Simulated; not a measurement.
# Ge2Au2Y2, a composed functional: a self-consistent calculation at fixed positions

Program: an electronic-structure code (development build), plane waves with its own PAW datasets. The cell is strained, with displaced atoms. It was generated, and needn't be a real material.

## Input

Lengths are in Å, energies in eV and positions fractional. Keys for the starting density, mixing and convergence are left out.

```yaml
crystal:
  lattice:
    - [2.296177, 3.925581, 0.050135]
    - [-2.111268, 3.818824, 0.10159]
    - [-0.085275, 0.145175, 7.199327]
  atoms:
    - { symbol: Ge, position: [0.342746, 0.331151, 0.832252] }
    - { symbol: Ge, position: [0.674566, 0.649231, 0.332459] }
    - { symbol: Au, position: [0.324709, 0.315797, 0.250062] }
    - { symbol: Au, position: [0.673874, 0.672432, 0.755272] }
    - { symbol: "Y", position: [0.003006, 0.012238, 0.042028] }
    - { symbol: "Y", position: [0.01059, 0.987838, 0.542312] }
kpoints:
  mp_grid: { grid: [3, 3, 2], shift: [0, 0, 0] }
magnetization:
  spin_polarized: false
scf:
  occupations: { method: fermi_dirac }
hamiltonian:
  pseudopotentials: { kind: paw }
  xc:
    exchange: pbe
    correlation: pbe
    exx: [{ coeff: 0.323, omega: 0.438 }, { coeff: 0.056 }]
basis:
  ecutwfc: 420
```

## Result

The hybrid ran on the mesh above. Its free energy and density were then corrected to a 5×5×3 mesh, by adding the change that a PBE run showed between the two meshes.

- Free energy: -42605.7565 eV per cell, -7100.9594 eV per atom (its zero depends on the PAW datasets)
- Valence electrons: 88
- k-points at the start of the run: 10
- Spin: not polarised

Electrons near each atom are the smooth valence density's integral over a sphere (radii in Å: Ge 1.40, Au 1.40, Y 1.40). The spheres may overlap, only waves up to 11 Å⁻¹ are summed, and the values aren't ionic charges.

| Atom | Electrons |
|---|---|
| Ge 1 | 13.10 |
| Ge 2 | 13.10 |
| Au 3 | 18.09 |
| Au 4 | 18.08 |
| Y 5 | 8.85 |
| Y 6 | 8.85 |

Long-wave Fourier components of the smooth valence density, as the integral over the cell of the density times exp(-iG·r), in electrons:

| h k l | d, Å | Re | Im |
|---|---|---|---|
| 0 0 1 | 7.194 | 0.56 | 0.01 |
| 1 0 0 | 3.909 | -10.6 | -0.03 |
| 1 1 0 | 3.866 | -13.6 | -1.37 |
| 0 1 0 | 3.748 | -10.8 | -1.19 |
| 0 0 2 | 3.597 | -26.9 | 12.9 |
| 1 1 1 | 3.465 | 4.24 | 9.07 |
| 1 0 -1 | 3.437 | 6.93 | -7.34 |
| 1 0 1 | 3.432 | -8.23 | -9.22 |
| 0 1 1 | 3.381 | -8.07 | -9.02 |
| 1 1 -1 | 3.349 | -4.71 | 7.42 |
| 0 1 -1 | 3.270 | 8.47 | -9.02 |
| 1 1 2 | 2.688 | 25.1 | -11.9 |
| 0 1 2 | 2.650 | 21.5 | -12.5 |
| 1 0 -2 | 2.649 | 22.9 | 12.1 |

This state isn't known to be the ground state.
